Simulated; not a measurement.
# B4Hg2Mo, LDA with spin-orbit coupling: a self-consistent calculation at fixed positions

Program: an electronic-structure code (development build), plane waves with its own PAW datasets. The cell is a known structure type with other elements put in, at an estimated volume. It was generated, and needn't be a real material.

## Input

Lengths are in Å, energies in eV and positions fractional. Keys for the starting density, mixing and convergence are left out.

```yaml
crystal:
  lattice:
    - [0.0, 0.0, 3.344423]
    - [3.505816, 0.0, 0.0]
    - [1.752908, 7.116986, -1.672211]
  atoms:
    - { symbol: B, position: [0.944, 0.556, 0.888] }
    - { symbol: B, position: [0.056, 0.444, 0.112] }
    - { symbol: B, position: [0.375, 0.625, 0.75] }
    - { symbol: B, position: [0.625, 0.375, 0.25] }
    - { symbol: Hg, position: [0.18, 0.82, 0.36] }
    - { symbol: Hg, position: [0.82, 0.18, 0.64] }
    - { symbol: Mo, position: [0.5, 0.0, 0.0], spin: 2, spin_axis: [0.23316, 0.94666, -0.22243] }
kpoints:
  mp_grid: { grid: [6, 5, 3], shift: [0.5, 0.5, 0.0] }
magnetization:
  noncollinear: true
  spin_orbit: true
scf:
  occupations: { method: fermi_dirac }
hamiltonian:
  pseudopotentials: { kind: paw_fr }
  xc: lda
basis:
  ecutwfc: 420
```

## Result

- Free energy: -32560.8083 eV per cell, -4651.5440 eV per atom (its zero depends on the PAW datasets)
- Energy extrapolated to zero smearing: -32560.7576 eV per cell
- Valence electrons: 66
- k-points at the start of the run: 45
- Spin: spinor wavefunctions, with every site's spin moment under 0.01 μB

Electrons near each atom are the smooth valence density's integral over a sphere (radii in Å: B 1.15, Hg 1.40, Mo 1.40). The spheres may overlap, only waves up to 11 Å⁻¹ are summed, and the values aren't ionic charges.

| Atom | Electrons |
|---|---|
| B 1 | 3.17 |
| B 2 | 3.17 |
| B 3 | 2.73 |
| B 4 | 2.73 |
| Hg 5 | 18.75 |
| Hg 6 | 18.75 |
| Mo 7 | 12.65 |

Long-wave Fourier components of the smooth valence density, as its integral over the cell times exp(-iG·r), in electrons:

| h k l | d, Å | Re | Im |
|---|---|---|---|
| 0 0 1 | 7.117 | -6.83 | 0.00 |
| 0 0 2 | 3.558 | 0.97 | 0.00 |
| 0 1 0 | 3.404 | 15.0 | 0.00 |
| 0 1 1 | 3.404 | 15.0 | 0.00 |
| 1 0 0 | 3.256 | 3.72 | 0.00 |
| 1 0 -1 | 3.256 | 3.72 | 0.00 |
| 0 1 2 | 2.820 | -15.3 | 0.00 |
| 0 1 -1 | 2.820 | -15.3 | 0.00 |
| 1 0 1 | 2.734 | -26.3 | 0.00 |
| 1 0 -2 | 2.734 | -26.3 | 0.00 |
| 1 1 0 | 2.420 | 14.1 | 0.00 |
| 1 -1 -1 | 2.420 | 14.1 | 0.00 |
| 0 0 3 | 2.372 | 22.0 | 0.00 |
| 1 1 1 | 2.291 | -18.7 | 0.00 |

This state isn't known to be the ground state.
